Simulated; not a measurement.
# S2CuSc, r2SCAN0: a self-consistent calculation at fixed positions

Program: an electronic-structure code (development build), plane waves with its own PAW datasets. The cell is strained, with displaced atoms. It was generated, and needn't be a real material.

## Input

Lengths are in Å, energies in eV and positions fractional. Keys for the starting density, mixing and convergence are left out.

```yaml
crystal:
  lattice:
    - [1.854923, 3.213108, 2.3e-05]
    - [-1.85518, 3.213256, -0.000149]
    - [0.00028, -0.000119, 6.060766]
  atoms:
    - { symbol: S, position: [0.324058, 0.27389, 0.741433], spin: 0.0 }
    - { symbol: S, position: [0.63297, 0.569305, 0.305774], spin: 0.0 }
    - { symbol: Cu, position: [0.333452, 0.309113, 0.394887], spin: 1.0 }
    - { symbol: Sc, position: [0.913636, 0.999699, 0.007329], spin: 0.0 }
kpoints:
  mp_grid: { grid: [3, 3, 2], shift: [0, 0, 0] }
magnetization:
  spin_polarized: true
scf:
  occupations: { method: fermi_dirac }
hamiltonian:
  pseudopotentials: { kind: paw }
  xc: r2scan0
basis:
  ecutwfc: 500
```

## Result

The hybrid ran on the mesh above. Its free energy and density were then corrected to a 6×6×3 mesh, by adding the change that an r2SCAN run showed between the two meshes.

- Free energy: -10584.7325 eV per cell, -2646.1831 eV per atom (its zero depends on the PAW datasets)
- Valence electrons: 42
- k-points at the start of the run: 10
- Spin: collinear, with every site's spin moment under 0.01 μB

Electrons near each atom are the smooth valence density's integral over a sphere (radii in Å: S 1.32, Cu 1.40, Sc 1.40). The spheres may overlap, only waves up to 11 Å⁻¹ are summed, and the values aren't ionic charges.

| Atom | Electrons |
|---|---|
| S 1 | 5.53 |
| S 2 | 5.95 |
| Cu 3 | 19.52 |
| Sc 4 | 9.33 |

Long-wave Fourier components of the smooth valence density, as the integral over the cell of the density times exp(-iG·r), in electrons:

| h k l | d, Å | Re | Im |
|---|---|---|---|
| 0 0 1 | 6.061 | -6.74 | -10.8 |
| 0 1 0 | 3.213 | -2.08 | -15.7 |
| 1 1 0 | 3.213 | -5.29 | 14.0 |
| 1 0 0 | 3.213 | -5.31 | -10.0 |
| 0 0 2 | 3.030 | 4.97 | 15.1 |
| 0 1 -1 | 2.839 | 15.6 | 5.55 |
| 1 1 -1 | 2.839 | 8.46 | -7.61 |
| 1 1 1 | 2.839 | 15.3 | -2.46 |
| 1 0 1 | 2.839 | 7.63 | 16.9 |
| 0 1 1 | 2.839 | 5.86 | 14.8 |
| 1 0 -1 | 2.839 | 14.8 | 7.68 |
| 0 1 -2 | 2.205 | -6.23 | 3.41 |
| 1 1 -2 | 2.205 | 11.1 | 12.5 |
| 1 0 2 | 2.205 | 13.5 | -6.77 |

This state isn't known to be the ground state.
